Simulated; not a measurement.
# DyS2Rb, PBE: a self-consistent calculation at fixed positions

Program: an electronic-structure code (development build), plane waves with its own PAW datasets. The cell is a known structure type with other elements put in, then strained and with its atoms displaced. It was generated, and needn't be a real material.

## Input

Lengths are in Å, energies in eV and positions fractional. Keys for the starting density, mixing and convergence are left out.

```yaml
crystal:
  lattice:
    - [2.02425, 3.48732, 0.005621]
    - [-2.006887, 3.477295, 0.012062]
    - [-2.02487, 1.175087, 7.632206]
  atoms:
    - { symbol: Dy, position: [0.496806, 0.017166, 0.494652] }
    - { symbol: S, position: [0.234045, 0.522151, 0.688812] }
    - { symbol: S, position: [0.766225, 0.466635, 0.300332] }
    - { symbol: Rb, position: [0.008285, 0.989772, 0.000815] }
kpoints:
  mp_grid: { grid: [5, 5, 3], shift: [0.0, 0.5, 0.5] }
magnetization:
  spin_polarized: false
scf:
  occupations: { method: fermi_dirac }
  lower_state_search: "off"
hamiltonian:
  pseudopotentials: { kind: paw }
  xc: pbe
basis:
  ecutwfc: 420
```

## Result

- Free energy: -15680.0416 eV per cell, -3920.0104 eV per atom (its zero depends on the PAW datasets)
- Energy extrapolated to zero smearing: -15679.6628 eV per cell
- Valence electrons: 41
- k-points at the start of the run: 38
- Spin: not polarised

Electrons near each atom are the smooth valence density's integral over a sphere (radii in Å: Dy 1.40, S 1.32, Rb 1.40). The spheres may overlap, only waves up to 11 Å⁻¹ are summed, and the values aren't ionic charges.

| Atom | Electrons |
|---|---|
| Dy 1 | 17.85 |
| S 2 | 5.36 |
| S 3 | 5.37 |
| Rb 4 | 7.49 |

Long-wave Fourier components of the smooth valence density, as the integral over the cell of the density times exp(-iG·r), in electrons:

| h k l | d, Å | Re | Im |
|---|---|---|---|
| 0 0 1 | 7.626 | -14.2 | -0.78 |
| 0 0 2 | 3.813 | 14.1 | 0.53 |
| 1 0 0 | 3.456 | -8.19 | -0.53 |
| 0 1 1 | 3.444 | -7.65 | 1.41 |
| 1 1 0 | 3.440 | -8.31 | 1.29 |
| 1 0 -1 | 3.344 | 12.1 | -0.19 |
| 1 1 1 | 3.336 | 12.2 | -1.13 |
| 0 1 0 | 3.325 | 11.9 | -1.38 |
| 1 0 1 | 2.983 | 21.5 | 0.60 |
| 0 1 2 | 2.981 | 21.3 | 0.20 |
| 1 1 -1 | 2.968 | 21.4 | -1.44 |
| 1 0 -2 | 2.779 | -5.58 | 0.22 |
| 1 1 2 | 2.778 | -5.49 | 0.55 |
| 0 1 -1 | 2.764 | -5.77 | 1.95 |

This state isn't known to be the ground state. Spin polarisation was switched off, and a magnetic state may lie much lower.
